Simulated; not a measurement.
# Te3Ce, PBE: a self-consistent calculation at fixed positions

Program: an electronic-structure code (development build), plane waves with its own PAW datasets. The cell is a known structure type with other elements put in, at an estimated volume. It was generated, and needn't be a real material.

## Input

Lengths are in Å, energies in eV and positions fractional. Keys for the starting density, mixing and convergence are left out.

```yaml
crystal:
  lattice:
    - [5.088692, 0.0, 0.0]
    - [0.0, 5.088692, 0.0]
    - [0.0, 0.0, 5.088692]
  atoms:
    - { symbol: Te, position: [0.0, 0.5, 0.5] }
    - { symbol: Te, position: [0.5, 0.0, 0.5] }
    - { symbol: Te, position: [0.5, 0.5, 0.0] }
    - { symbol: Ce, position: [0.0, 0.0, 0.0] }
kpoints:
  mp_grid: { grid: [4, 4, 4], shift: [0.0, 0.0, 0.0] }
magnetization:
  spin_polarized: false
scf:
  occupations: { method: cold, width: 0.018 }
  lower_state_search: "off"
hamiltonian:
  pseudopotentials: { kind: paw }
  xc: pbe
basis:
  ecutwfc: 420
```

## Result

- Free energy: -27517.5520 eV per cell, -6879.3880 eV per atom (its zero depends on the PAW datasets)
- Energy extrapolated to zero smearing: -27517.5516 eV per cell
- Valence electrons: 60
- k-points at the start of the run: 10
- Spin: not polarised

Electrons near each atom are the smooth valence density's integral over a sphere (radii in Å: Te 1.40, Ce 1.40). The spheres may overlap, only waves up to 11 Å⁻¹ are summed, and the values aren't ionic charges.

| Atom | Electrons |
|---|---|
| Te 1 | 13.98 |
| Te 2 | 13.98 |
| Te 3 | 13.98 |
| Ce 4 | 9.18 |

Long-wave Fourier components of the smooth valence density, as its integral over the cell times exp(-iG·r), in electrons:

| h k l | d, Å | Re | Im |
|---|---|---|---|
| 0 0 1 | 5.089 | -4.85 | 0.00 |
| 0 1 0 | 5.089 | -4.85 | 0.00 |
| 1 0 0 | 5.089 | -4.85 | 0.00 |
| 0 1 1 | 3.598 | -4.95 | 0.00 |
| 0 1 -1 | 3.598 | -4.95 | 0.00 |
| 1 0 1 | 3.598 | -4.95 | 0.00 |
| 1 0 -1 | 3.598 | -4.95 | 0.00 |
| 1 1 0 | 3.598 | -4.95 | 0.00 |
| 1 -1 0 | 3.598 | -4.95 | 0.00 |
| 1 1 1 | 2.938 | 32.0 | 0.00 |
| 1 1 -1 | 2.938 | 32.0 | 0.00 |
| 1 -1 1 | 2.938 | 32.0 | 0.00 |
| 1 -1 -1 | 2.938 | 32.0 | 0.00 |
| 0 0 2 | 2.544 | 27.2 | 0.00 |

This state isn't known to be the ground state.
